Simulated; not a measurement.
# Ta2S4Ti2, a composed functional: a self-consistent calculation at fixed positions

Program: an electronic-structure code (development build), plane waves with its own PAW datasets. The cell is a known structure type with other elements put in, at an estimated volume. It was generated, and needn't be a real material.

## Input

Lengths are in Å, energies in eV and positions fractional. Keys for the starting density, mixing and convergence are left out.

```yaml
crystal:
  lattice:
    - [1.5700611, 2.71942124, 0.0]
    - [-1.5700611, 2.71942124, 0.0]
    - [0.0, 0.0, 16.56122678]
  atoms:
    - { symbol: Ta, position: [0.3333, 0.3334, 0.25] }
    - { symbol: Ta, position: [0.6666, 0.6667, 0.75] }
    - { symbol: S, position: [0.0, 0.0, 0.1606] }
    - { symbol: S, position: [0.0, 0.0, 0.6606] }
    - { symbol: S, position: [0.0, 0.0, 0.3394] }
    - { symbol: S, position: [0.0, 0.0, 0.8394] }
    - { symbol: Ti, position: [0.0, 0.0, 0.0] }
    - { symbol: Ti, position: [0.0, 0.0, 0.5] }
kpoints:
  mp_grid: { grid: [7, 7, 1], shift: [0.0, 0.0, 0.0] }
magnetization:
  spin_polarized: false
scf:
  occupations: { method: gaussian, width: 0.0121 }
  lower_state_search: "off"
hamiltonian:
  pseudopotentials: { kind: paw }
  xc:
    exchange: { pbe: { weight: 1.0, kappa: 1.188, mu: 0.172 } }
    correlation: pbesol
basis:
  ecutwfc: 420
```

## Result

- Free energy: -28340.0698 eV per cell, -3542.5087 eV per atom (its zero depends on the PAW datasets)
- Energy extrapolated to zero smearing: -28340.0676 eV per cell
- Valence electrons: 74
- k-points at the start of the run: 16
- Spin: not polarised

Electrons near each atom are the smooth valence density's integral over a sphere (radii in Å: Ta 1.40, S 1.32, Ti 1.40). The spheres may overlap, only waves up to 11 Å⁻¹ are summed, and the values aren't ionic charges.

| Atom | Electrons |
|---|---|
| Ta 1 | 11.98 |
| Ta 2 | 11.98 |
| S 3 | 5.79 |
| S 4 | 5.79 |
| S 5 | 5.79 |
| S 6 | 5.79 |
| Ti 7 | 10.58 |
| Ti 8 | 10.58 |

Long-wave Fourier components of the smooth valence density, as its integral over the cell times exp(-iG·r), in electrons:

| h k l | d, Å | Re | Im |
|---|---|---|---|
| 0 0 2 | 8.281 | -10.7 | 0.00 |
| 0 0 4 | 4.140 | 25.9 | 0.00 |
| 0 0 6 | 2.760 | 10.6 | 0.00 |
| 0 1 0 | 2.719 | 16.2 | 0.00 |
| 1 0 0 | 2.719 | 16.2 | 0.00 |
| 1 1 0 | 2.719 | 16.2 | 0.00 |
| 0 1 1 | 2.683 | -9.95 | 0.00 |
| 0 1 -1 | 2.683 | 9.95 | 0.00 |
| 1 0 1 | 2.683 | -9.95 | 0.00 |
| 1 0 -1 | 2.683 | 9.95 | 0.00 |
| 1 1 1 | 2.683 | 9.95 | 0.00 |
| 1 1 -1 | 2.683 | -9.95 | 0.00 |
| 0 1 2 | 2.584 | 14.7 | 0.00 |
| 0 1 -2 | 2.584 | 14.7 | 0.00 |

This state isn't known to be the ground state.
